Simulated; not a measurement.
# C2H2, a composed functional: a self-consistent calculation at fixed positions

Program: an electronic-structure code (development build), plane waves with its own PAW datasets. The system is an isolated atom, molecule or cluster in a periodic box.

## Input

Lengths are in Å, energies in eV and positions fractional. Keys for the starting density, mixing and convergence are left out.

```yaml
crystal:
  lattice:
    - [9.278548, 0.0, 0.0]
    - [0.0, 9.383868, 0.0]
    - [0.0, 0.0, 9.052337]
  atoms:
    - { symbol: C, position: [0.539367754, 0.543248344, 0.530192017], spin: 0.5 }
    - { symbol: C, position: [0.461144092, 0.455486849, 0.470938073], spin: 0.5 }
    - { symbol: H, position: [0.609283173, 0.618193063, 0.581105278] }
    - { symbol: H, position: [0.390716827, 0.381806937, 0.418894722] }
kpoints:
  mp_grid: { grid: [1, 1, 1], shift: [0, 0, 0] }
magnetization:
  spin_polarized: true
scf:
  occupations: { method: fermi_dirac }
hamiltonian:
  pseudopotentials: { kind: paw }
  xc:
    exchange: pbe
    correlation: pbe
    exx: { coeff: 0.417, omega: 0.21 }
basis:
  ecutwfc: 420
total_charge: -1
```

## Result

- Free energy: -532.7482 eV per cell, -133.1871 eV per atom (its zero depends on the PAW datasets)
- Valence electrons: 11
- k-points at the start of the run: 1
- Spin: collinear, with every site's spin moment under 0.01 μB

Electrons near each atom are the smooth valence density's integral over a sphere (radii in Å: C 1.06, H 0.66). The spheres may overlap, only waves up to 11 Å⁻¹ are summed, and the values aren't ionic charges.

| Atom | Electrons |
|---|---|
| C 1 | 4.46 |
| C 2 | 4.46 |
| H 3 | 0.87 |
| H 4 | 0.87 |

Long-wave Fourier components of the smooth valence density, as its integral over the cell times exp(-iG·r), in electrons:

| h k l | d, Å | Re | Im |
|---|---|---|---|
| 0 1 0 | 9.384 | -8.62 | -0.03 |
| 1 0 0 | 9.278 | -8.74 | 0.01 |
| 0 0 1 | 9.052 | -8.97 | 0.03 |
| 1 1 0 | 6.598 | 6.66 | 0.02 |
| 1 -1 0 | 6.598 | 8.81 | -0.04 |
| 0 1 1 | 6.515 | 7.07 | 0.00 |
| 0 1 -1 | 6.515 | 8.71 | 0.05 |
| 1 0 1 | 6.479 | 7.23 | -0.03 |
| 1 0 -1 | 6.479 | 8.74 | 0.01 |
| 1 1 1 | 5.332 | -4.86 | 0.01 |
| 1 1 -1 | 5.332 | -7.38 | -0.04 |
| 1 -1 1 | 5.332 | -8.06 | 0.06 |
| 1 -1 -1 | 5.332 | -7.91 | 0.01 |
| 0 2 0 | 4.692 | 5.74 | 0.04 |

This state isn't known to be the ground state.
